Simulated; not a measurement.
# Rh16La8, r2SCAN: a self-consistent calculation at fixed positions

Program: an electronic-structure code (development build), plane waves with its own PAW datasets. The cell is disordered. It was generated, and needn't be a real material.

## Input

Lengths are in Å, energies in eV and positions fractional. Keys for the starting density, mixing and convergence are left out.

```yaml
crystal:
  lattice:
    - [7.819732, 0.432374, -0.542798]
    - [1.301085, 8.105141, -0.124679]
    - [0.747971, -1.155999, 7.933339]
  atoms:
    - { symbol: Rh, position: [0.173017, 0.914314, 0.309622] }
    - { symbol: Rh, position: [0.490032, 0.917164, 0.303152] }
    - { symbol: Rh, position: [0.147313, 0.129121, 0.862181] }
    - { symbol: Rh, position: [0.611702, 0.477642, 0.858409] }
    - { symbol: Rh, position: [0.6463, 0.779057, 0.529515] }
    - { symbol: Rh, position: [0.322528, 0.347515, 0.926078] }
    - { symbol: Rh, position: [0.625388, 0.167257, 0.895524] }
    - { symbol: Rh, position: [0.864327, 0.251191, 0.748902] }
    - { symbol: Rh, position: [0.077563, 0.895333, 0.000796] }
    - { symbol: Rh, position: [0.174596, 0.6737, 0.616329] }
    - { symbol: Rh, position: [0.702189, 0.332596, 0.153047] }
    - { symbol: Rh, position: [0.061523, 0.558923, 0.85922] }
    - { symbol: Rh, position: [0.046576, 0.980248, 0.601659] }
    - { symbol: Rh, position: [0.813466, 0.896608, 0.758113] }
    - { symbol: Rh, position: [0.407304, 0.101772, 0.086159] }
    - { symbol: Rh, position: [0.360227, 0.34412, 0.317718] }
    - { symbol: La, position: [0.410281, 0.824973, 0.817394] }
    - { symbol: La, position: [0.744262, 0.745296, 0.039694] }
    - { symbol: La, position: [0.406927, 0.614951, 0.153434] }
    - { symbol: La, position: [0.054917, 0.280131, 0.458435] }
    - { symbol: La, position: [0.802143, 0.036984, 0.331787] }
    - { symbol: La, position: [0.431019, 0.154178, 0.602411] }
    - { symbol: La, position: [0.639928, 0.430398, 0.504911] }
    - { symbol: La, position: [0.02372, 0.621071, 0.300374] }
kpoints:
  mp_grid: { grid: [3, 3, 3], shift: [0.0, 0.0, 0.5] }
magnetization:
  spin_polarized: false
scf:
  occupations: { method: gaussian, width: 0.1123 }
  lower_state_search: "off"
hamiltonian:
  pseudopotentials: { kind: paw }
  xc: r2scan
basis:
  ecutwfc: 500
```

## Result

- Free energy: -152761.0525 eV per cell, -6365.0439 eV per atom (its zero depends on the PAW datasets)
- Energy extrapolated to zero smearing: -152760.9688 eV per cell
- Valence electrons: 360
- k-points at the start of the run: 14
- Spin: not polarised

Electrons near each atom are the smooth valence density's integral over a sphere (radii in Å: Rh 1.40, La 1.40). The spheres may overlap, only waves up to 11 Å⁻¹ are summed, and the values aren't ionic charges.

| Atom | Electrons |
|---|---|
| Rh 1 | 16.50 |
| Rh 2 | 16.63 |
| Rh 3 | 16.45 |
| Rh 4 | 16.51 |
| Rh 5 | 16.38 |
| Rh 6 | 16.48 |
| Rh 7 | 16.63 |
| Rh 8 | 16.50 |
| Rh 9 | 16.21 |
| Rh 10 | 16.21 |
| Rh 11 | 16.26 |
| Rh 12 | 16.13 |
| Rh 13 | 16.60 |
| Rh 14 | 16.34 |
| Rh 15 | 16.44 |
| Rh 16 | 16.42 |
| La 17 | 8.44 |
| La 18 | 8.50 |
| La 19 | 8.51 |
| La 20 | 8.46 |
| La 21 | 8.45 |
| La 22 | 8.43 |
| La 23 | 8.48 |
| La 24 | 8.37 |

Long-wave Fourier components of the smooth valence density, as the integral over the cell of the density times exp(-iG·r), in electrons:

| h k l | d, Å | Re | Im |
|---|---|---|---|
| 0 0 1 | 7.961 | 23.5 | 27.7 |
| 0 1 0 | 7.931 | 33.2 | -12.7 |
| 1 0 0 | 7.661 | -8.47 | -12.4 |
| 1 1 0 | 6.230 | 20.6 | 18.4 |
| 0 1 -1 | 6.091 | -14.5 | -23.8 |
| 1 0 1 | 5.659 | -32.2 | 32.3 |
| 1 0 -1 | 5.391 | 2.88 | -38.4 |
| 0 1 1 | 5.242 | -3.56 | -32.3 |
| 1 1 -1 | 5.102 | 6.41 | 1.61 |
| 1 -1 0 | 4.993 | 11.0 | -31.5 |
| 1 1 1 | 4.731 | -4.91 | 24.2 |
| 1 -1 1 | 4.491 | -18.3 | -19.2 |
| 1 -1 -1 | 4.010 | 15.5 | -41.2 |
| 0 0 2 | 3.981 | -14.5 | 36.7 |

This state isn't known to be the ground state.
